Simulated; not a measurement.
# Bi4Cl4O2, r2SCAN: a self-consistent calculation at fixed positions

Program: an electronic-structure code (development build), plane waves with its own PAW datasets. The cell is a known structure type with other elements put in, at an estimated volume. It was generated, and needn't be a real material.

## Input

Lengths are in Å, energies in eV and positions fractional. Keys for the starting density, mixing and convergence are left out.

```yaml
crystal:
  lattice:
    - [-4.240707, 5.448802, 0.0]
    - [4.240707, 0.0, 5.507338]
    - [4.240707, 5.448802, 0.0]
  atoms:
    - { symbol: Bi, position: [0.5, 0.0, 0.5] }
    - { symbol: Bi, position: [0.5, 0.0, 0.0] }
    - { symbol: Bi, position: [0.0, 0.5, 0.5] }
    - { symbol: Bi, position: [0.5, 0.5, 0.5] }
    - { symbol: Cl, position: [0.32431, 0.64862, 0.92569] }
    - { symbol: Cl, position: [0.92569, 0.85138, 0.32431] }
    - { symbol: Cl, position: [0.67569, 0.35138, 0.07431] }
    - { symbol: Cl, position: [0.07431, 0.14862, 0.67569] }
    - { symbol: O, position: [0.625, 0.25, 0.625] }
    - { symbol: O, position: [0.375, 0.75, 0.375] }
kpoints:
  mp_grid: { grid: [3, 3, 3], shift: [0.5, 0.5, 0.5] }
magnetization:
  spin_polarized: false
scf:
  occupations: { method: methfessel_paxton, width: 0.0558 }
  lower_state_search: "off"
hamiltonian:
  pseudopotentials: { kind: paw }
  xc: r2scan
basis:
  ecutwfc: 500
```

## Result

- Free energy: -55114.3254 eV per cell, -5511.4325 eV per atom (its zero depends on the PAW datasets)
- Energy extrapolated to zero smearing: -55114.3241 eV per cell
- Valence electrons: 100
- k-points at the start of the run: 8
- Spin: not polarised

Electrons near each atom are the smooth valence density's integral over a sphere (radii in Å: Bi 1.40, Cl 1.28, O 0.95). The spheres may overlap, only waves up to 11 Å⁻¹ are summed, and the values aren't ionic charges.

| Atom | Electrons |
|---|---|
| Bi 1 | 12.84 |
| Bi 2 | 12.84 |
| Bi 3 | 12.84 |
| Bi 4 | 12.84 |
| Cl 5 | 6.27 |
| Cl 6 | 6.27 |
| Cl 7 | 6.27 |
| Cl 8 | 6.27 |
| O 9 | 5.80 |
| O 10 | 5.80 |

Long-wave Fourier components of the smooth valence density, as its integral over the cell times exp(-iG·r), in electrons:

| h k l | d, Å | Re | Im |
|---|---|---|---|
| 0 0 1 | 5.720 | -26.9 | 0.00 |
| 0 1 1 | 5.720 | 26.9 | 0.00 |
| 1 0 0 | 5.720 | -26.9 | 0.00 |
| 1 -1 0 | 5.720 | -26.9 | 0.00 |
| 1 1 1 | 3.873 | 4.86 | 0.00 |
| 1 -1 1 | 3.873 | -4.86 | 0.00 |
| 1 0 -1 | 3.360 | -3.29 | 0.00 |
| 1 -2 -1 | 3.360 | 3.29 | 0.00 |
| 0 1 2 | 3.347 | -25.4 | 0.00 |
| 2 -1 0 | 3.347 | 25.4 | 0.00 |
| 0 1 -1 | 3.219 | 1.37 | 0.00 |
| 0 2 1 | 3.219 | -1.37 | 0.00 |
| 1 1 0 | 3.219 | -1.37 | 0.00 |
| 1 -2 0 | 3.219 | -1.37 | 0.00 |

This state isn't known to be the ground state.
